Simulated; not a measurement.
# GaV4Se8, r2SCAN: a self-consistent calculation at fixed positions

Program: an electronic-structure code (development build), plane waves with its own PAW datasets. The cell is strained, with displaced atoms. It was generated, and needn't be a real material.

## Input

Lengths are in Å, energies in eV and positions fractional. Keys for the starting density, mixing and convergence are left out.

```yaml
crystal:
  lattice:
    - [-0.008919, 5.005869, 5.008144]
    - [4.997529, -0.005716, 5.004941]
    - [4.997101, 5.002238, -0.005288]
  atoms:
    - { symbol: Ga, position: [0.973843, 0.010585, 0.011475] }
    - { symbol: V, position: [0.605285, 0.601728, 0.602486] }
    - { symbol: V, position: [0.181623, 0.598174, 0.595004] }
    - { symbol: V, position: [0.607159, 0.594258, 0.191235] }
    - { symbol: V, position: [0.590966, 0.201428, 0.60579] }
    - { symbol: Se, position: [0.35657, 0.368626, 0.368979] }
    - { symbol: Se, position: [0.895522, 0.369969, 0.377112] }
    - { symbol: Se, position: [0.376673, 0.36641, 0.888518] }
    - { symbol: Se, position: [0.388036, 0.88855, 0.35635] }
    - { symbol: Se, position: [0.860036, 0.861842, 0.870275] }
    - { symbol: Se, position: [0.412341, 0.859296, 0.857838] }
    - { symbol: Se, position: [0.861557, 0.852988, 0.413078] }
    - { symbol: Se, position: [0.864033, 0.420029, 0.86825] }
kpoints:
  mp_grid: { grid: [3, 3, 3], shift: [0.5, 0.0, 0.0] }
magnetization:
  spin_polarized: false
scf:
  occupations: { method: fermi_dirac }
  lower_state_search: "off"
hamiltonian:
  pseudopotentials: { kind: paw }
  xc: r2scan
basis:
  ecutwfc: 500
```

## Result

- Free energy: -59293.8994 eV per cell, -4561.0692 eV per atom (its zero depends on the PAW datasets)
- Energy extrapolated to zero smearing: -59293.7566 eV per cell
- Valence electrons: 193
- k-points at the start of the run: 14
- Spin: not polarised

Electrons near each atom are the smooth valence density's integral over a sphere (radii in Å: Ga 1.40, V 1.40, Se 1.40). The spheres may overlap, only waves up to 11 Å⁻¹ are summed, and the values aren't ionic charges.

| Atom | Electrons |
|---|---|
| Ga 1 | 12.24 |
| V 2 | 12.50 |
| V 3 | 12.39 |
| V 4 | 12.42 |
| V 5 | 12.41 |
| Se 6 | 15.28 |
| Se 7 | 15.28 |
| Se 8 | 15.32 |
| Se 9 | 15.26 |
| Se 10 | 15.18 |
| Se 11 | 15.13 |
| Se 12 | 15.23 |
| Se 13 | 15.24 |

Long-wave Fourier components of the smooth valence density, as its integral over the cell times exp(-iG·r), in electrons:

| h k l | d, Å | Re | Im |
|---|---|---|---|
| 1 0 0 | 5.786 | -14.3 | 15.1 |
| 0 1 0 | 5.782 | -16.5 | 12.1 |
| 0 0 1 | 5.781 | -13.4 | 10.9 |
| 1 1 1 | 5.773 | -10.6 | -11.1 |
| 1 1 0 | 5.009 | 5.56 | 1.36 |
| 1 0 1 | 5.007 | 9.65 | 1.42 |
| 0 1 1 | 5.002 | 13.8 | -1.22 |
| 1 0 -1 | 3.542 | 13.2 | 3.48 |
| 0 1 -1 | 3.542 | 14.8 | 1.11 |
| 1 -1 0 | 3.542 | 14.3 | 1.27 |
| 2 1 1 | 3.541 | 13.0 | -2.88 |
| 1 2 1 | 3.536 | 14.7 | 4.67 |
| 1 1 2 | 3.535 | 13.0 | -1.41 |
| 2 1 0 | 3.022 | 17.5 | 13.3 |

This state isn't known to be the ground state.
